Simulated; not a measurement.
# ISi2Os2, r2SCAN: a self-consistent calculation at fixed positions

Program: an electronic-structure code (development build), plane waves with its own PAW datasets. The cell is a known structure type with other elements put in, at an estimated volume. It was generated, and needn't be a real material.

## Input

Lengths are in Å, energies in eV and positions fractional. Keys for the starting density, mixing and convergence are left out.

```yaml
crystal:
  lattice:
    - [0.0, 4.36628106, 0.0]
    - [4.36628106, 0.0, 0.0]
    - [2.18314053, 2.18314053, -5.10619378]
  atoms:
    - { symbol: I, position: [0.0, 0.0, 0.0] }
    - { symbol: Si, position: [0.3726, 0.3726, 0.2548] }
    - { symbol: Si, position: [0.6274, 0.6274, 0.7452] }
    - { symbol: Os, position: [0.75, 0.25, 0.5] }
    - { symbol: Os, position: [0.25, 0.75, 0.5] }
kpoints:
  mp_grid: { grid: [5, 5, 4], shift: [0.0, 0.0, 0.5] }
magnetization:
  spin_polarized: false
scf:
  occupations: { method: fermi_dirac, width: 0.0286 }
  lower_state_search: "off"
hamiltonian:
  pseudopotentials: { kind: paw }
  xc: r2scan
basis:
  ecutwfc: 500
```

## Result

- Free energy: -31598.8047 eV per cell, -6319.7609 eV per atom (its zero depends on the PAW datasets)
- Energy extrapolated to zero smearing: -31598.8019 eV per cell
- Valence electrons: 57
- k-points at the start of the run: 30
- Spin: not polarised

Electrons near each atom are the smooth valence density's integral over a sphere (radii in Å: I 1.40, Si 1.40, Os 1.40). The spheres may overlap, only waves up to 11 Å⁻¹ are summed, and the values aren't ionic charges.

| Atom | Electrons |
|---|---|
| I 1 | 14.93 |
| Si 2 | 3.56 |
| Si 3 | 3.56 |
| Os 4 | 14.78 |
| Os 5 | 14.78 |

Long-wave Fourier components of the smooth valence density, as its integral over the cell times exp(-iG·r), in electrons:

| h k l | d, Å | Re | Im |
|---|---|---|---|
| 0 0 1 | 5.106 | -12.3 | 0.00 |
| 0 1 0 | 4.015 | 9.61 | 0.00 |
| 0 1 1 | 4.015 | 9.61 | 0.00 |
| 1 0 0 | 4.015 | 9.61 | 0.00 |
| 1 0 1 | 4.015 | 9.61 | 0.00 |
| 1 1 1 | 3.087 | -6.22 | 0.00 |
| 1 -1 0 | 3.087 | -6.23 | 0.00 |
| 0 1 2 | 2.685 | 10.2 | 0.00 |
| 0 1 -1 | 2.685 | 10.2 | 0.00 |
| 1 0 2 | 2.685 | 10.2 | 0.00 |
| 1 0 -1 | 2.685 | 10.2 | 0.00 |
| 1 1 0 | 2.642 | 24.6 | 0.00 |
| 1 1 2 | 2.642 | 24.6 | 0.00 |
| 1 -1 1 | 2.642 | 24.6 | 0.00 |

This state isn't known to be the ground state.
